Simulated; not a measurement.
# LiO3H3, B3LYP: a self-consistent calculation at fixed positions

Program: an electronic-structure code (development build), plane waves with its own PAW datasets. The system is an isolated atom, molecule or cluster in a periodic box.

## Input

Lengths are in Å, energies in eV and positions fractional. Keys for the starting density, mixing and convergence are left out.

```yaml
crystal:
  lattice:
    - [11.521533, 0.0, 0.0]
    - [0.0, 10.857225, 0.0]
    - [0.0, 0.0, 11.510218]
  atoms:
    - { symbol: Li, position: [0.408842901, 0.607208122, 0.450186277] }
    - { symbol: O, position: [0.364860987, 0.452348999, 0.365219652] }
    - { symbol: H, position: [0.399308176, 0.387185301, 0.367161835] }
    - { symbol: O, position: [0.583486306, 0.612814699, 0.407716219] }
    - { symbol: H, position: [0.635139013, 0.544891487, 0.411941999] }
    - { symbol: O, position: [0.422487289, 0.560674132, 0.620724173] }
    - { symbol: H, position: [0.4568655, 0.489338352, 0.634780348] }
kpoints:
  mp_grid: { grid: [1, 1, 1], shift: [0, 0, 0] }
magnetization:
  spin_polarized: false
scf:
  occupations: { method: cold, width: 0.085 }
hamiltonian:
  pseudopotentials: { kind: paw }
  xc: b3lyp
basis:
  ecutwfc: 420
```

## Result

- Free energy: -1954.6170 eV per cell, -279.2310 eV per atom (its zero depends on the PAW datasets)
- Valence electrons: 24
- k-points at the start of the run: 1
- Spin: not polarised

Electrons near each atom are the smooth valence density's integral over a sphere (radii in Å: Li 1.40, O 0.95, H 0.66). The spheres may overlap, only waves up to 11 Å⁻¹ are summed, and the values aren't ionic charges.

| Atom | Electrons |
|---|---|
| Li 1 | 2.89 |
| O 2 | 5.78 |
| H 3 | 1.56 |
| O 4 | 5.61 |
| H 5 | 1.10 |
| O 6 | 5.69 |
| H 7 | 1.30 |

Long-wave Fourier components of the smooth valence density, as its integral over the cell times exp(-iG·r), in electrons:

| h k l | d, Å | Re | Im |
|---|---|---|---|
| 1 0 0 | 11.521 | -18.9 | -5.91 |
| 0 0 1 | 11.510 | -17.8 | -4.92 |
| 0 1 0 | 10.857 | -20.4 | 5.73 |
| 1 0 1 | 8.143 | 14.0 | 6.66 |
| 1 0 -1 | 8.143 | 14.2 | 0.75 |
| 1 1 0 | 7.902 | 14.0 | 0.56 |
| 1 -1 0 | 7.902 | 17.9 | 11.0 |
| 0 1 1 | 7.898 | 14.4 | -1.15 |
| 0 1 -1 | 7.898 | 15.5 | -8.77 |
| 1 1 1 | 6.514 | -9.88 | 1.46 |
| 1 1 -1 | 6.514 | -11.0 | 0.01 |
| 1 -1 1 | 6.514 | -13.0 | -13.0 |
| 1 -1 -1 | 6.514 | -13.3 | -3.15 |
| 2 0 0 | 5.761 | 7.03 | 7.89 |

This state isn't known to be the ground state.
